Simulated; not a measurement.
# B2W, PBE: a self-consistent calculation at fixed positions

Program: an electronic-structure code (development build), plane waves with its own PAW datasets. The cell is a known structure type with other elements put in, then strained and with its atoms displaced. It was generated, and needn't be a real material.

## Input

Lengths are in Å, energies in eV and positions fractional. Keys for the starting density, mixing and convergence are left out.

```yaml
crystal:
  lattice:
    - [2.97446, -0.022879, 0.031057]
    - [-1.507044, 2.596174, -0.023409]
    - [0.032793, -0.009608, 3.075791]
  atoms:
    - { symbol: B, position: [0.368851, 0.657417, 0.485239] }
    - { symbol: B, position: [0.679439, 0.308524, 0.468571] }
    - { symbol: W, position: [0.02027, 0.021791, 0.043102] }
kpoints:
  mp_grid: { grid: [7, 7, 6], shift: [0.0, 0.0, 0.0] }
magnetization:
  spin_polarized: false
scf:
  occupations: { method: fermi_dirac }
  lower_state_search: "off"
hamiltonian:
  pseudopotentials: { kind: paw }
  xc: pbe
basis:
  ecutwfc: 420
```

## Result

- Free energy: -10695.9016 eV per cell, -3565.3005 eV per atom (its zero depends on the PAW datasets)
- Energy extrapolated to zero smearing: -10695.8855 eV per cell
- Valence electrons: 20
- k-points at the start of the run: 148
- Spin: not polarised

Electrons near each atom are the smooth valence density's integral over a sphere (radii in Å: B 1.15, W 1.40). The spheres may overlap, only waves up to 11 Å⁻¹ are summed, and the values aren't ionic charges.

| Atom | Electrons |
|---|---|
| B 1 | 3.92 |
| B 2 | 3.96 |
| W 3 | 13.38 |

Long-wave Fourier components of the smooth valence density, as its integral over the cell times exp(-iG·r), in electrons:

| h k l | d, Å | Re | Im |
|---|---|---|---|
| 0 0 1 | 3.075 | 4.39 | -2.55 |
| 1 -1 0 | 2.595 | 5.09 | 0.38 |
| 0 1 0 | 2.584 | 5.03 | -0.98 |
| 1 0 0 | 2.561 | 4.73 | -0.57 |
| 1 -1 1 | 2.004 | 4.30 | -1.08 |
| 0 1 -1 | 1.984 | 4.37 | 0.50 |
| 1 0 1 | 1.983 | 4.23 | -1.49 |
| 0 1 1 | 1.973 | 3.88 | -1.39 |
| 1 -1 -1 | 1.963 | 4.09 | 0.80 |
| 1 0 -1 | 1.953 | 4.19 | 0.36 |
| 0 0 2 | 1.538 | 1.88 | -0.82 |
| 1 -2 0 | 1.501 | 1.87 | 0.16 |
| 2 -1 0 | 1.487 | 1.81 | -0.28 |
| 1 1 0 | 1.481 | 1.74 | -0.43 |

This state isn't known to be the ground state.
